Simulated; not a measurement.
# SrP, LDA: a self-consistent calculation at fixed positions

Program: an electronic-structure code (development build), plane waves with its own PAW datasets. The cell is a known structure type with other elements put in, at an estimated volume. It was generated, and needn't be a real material.

## Input

Lengths are in Å, energies in eV and positions fractional. Keys for the starting density, mixing and convergence are left out.

```yaml
crystal:
  lattice:
    - [0.0, 2.905833, 2.905833]
    - [2.905833, 0.0, 2.905833]
    - [2.905833, 2.905833, 0.0]
  atoms:
    - { symbol: Sr, position: [0.0, 0.0, 0.0] }
    - { symbol: P, position: [0.5, 0.5, 0.5] }
kpoints:
  mp_grid: { grid: [5, 5, 5], shift: [0.0, 0.0, 0.0] }
magnetization:
  spin_polarized: false
scf:
  occupations: { method: fermi_dirac, width: 0.0129 }
  lower_state_search: "off"
hamiltonian:
  pseudopotentials: { kind: paw }
  xc: lda
basis:
  ecutwfc: 420
```

## Result

- Free energy: -4171.5719 eV per cell, -2085.7860 eV per atom (its zero depends on the PAW datasets)
- Energy extrapolated to zero smearing: -4171.5695 eV per cell
- Valence electrons: 15
- k-points at the start of the run: 10
- Spin: not polarised

Electrons near each atom are the smooth valence density's integral over a sphere (radii in Å: Sr 1.40, P 1.39). The spheres may overlap, only waves up to 11 Å⁻¹ are summed, and the values aren't ionic charges.

| Atom | Electrons |
|---|---|
| Sr 1 | 8.21 |
| P 2 | 4.39 |

Long-wave Fourier components of the smooth valence density, as the integral over the cell of the density times exp(-iG·r), in electrons:

| h k l | d, Å | Re | Im |
|---|---|---|---|
| 0 0 1 | 3.355 | 3.02 | 0.00 |
| 0 1 0 | 3.355 | 3.02 | 0.00 |
| 1 0 0 | 3.355 | 3.02 | 0.00 |
| 1 1 1 | 3.355 | 3.02 | 0.00 |
| 0 1 1 | 2.906 | 6.14 | 0.00 |
| 1 0 1 | 2.906 | 6.14 | 0.00 |
| 1 1 0 | 2.906 | 6.14 | 0.00 |
| 0 1 -1 | 2.055 | 2.84 | 0.00 |
| 1 0 -1 | 2.055 | 2.84 | 0.00 |
| 1 1 2 | 2.055 | 2.84 | 0.00 |
| 1 2 1 | 2.055 | 2.84 | 0.00 |
| 1 -1 0 | 2.055 | 2.84 | 0.00 |
| 2 1 1 | 2.055 | 2.84 | 0.00 |
| 0 2 1 | 1.752 | 1.57 | 0.00 |

This state isn't known to be the ground state.
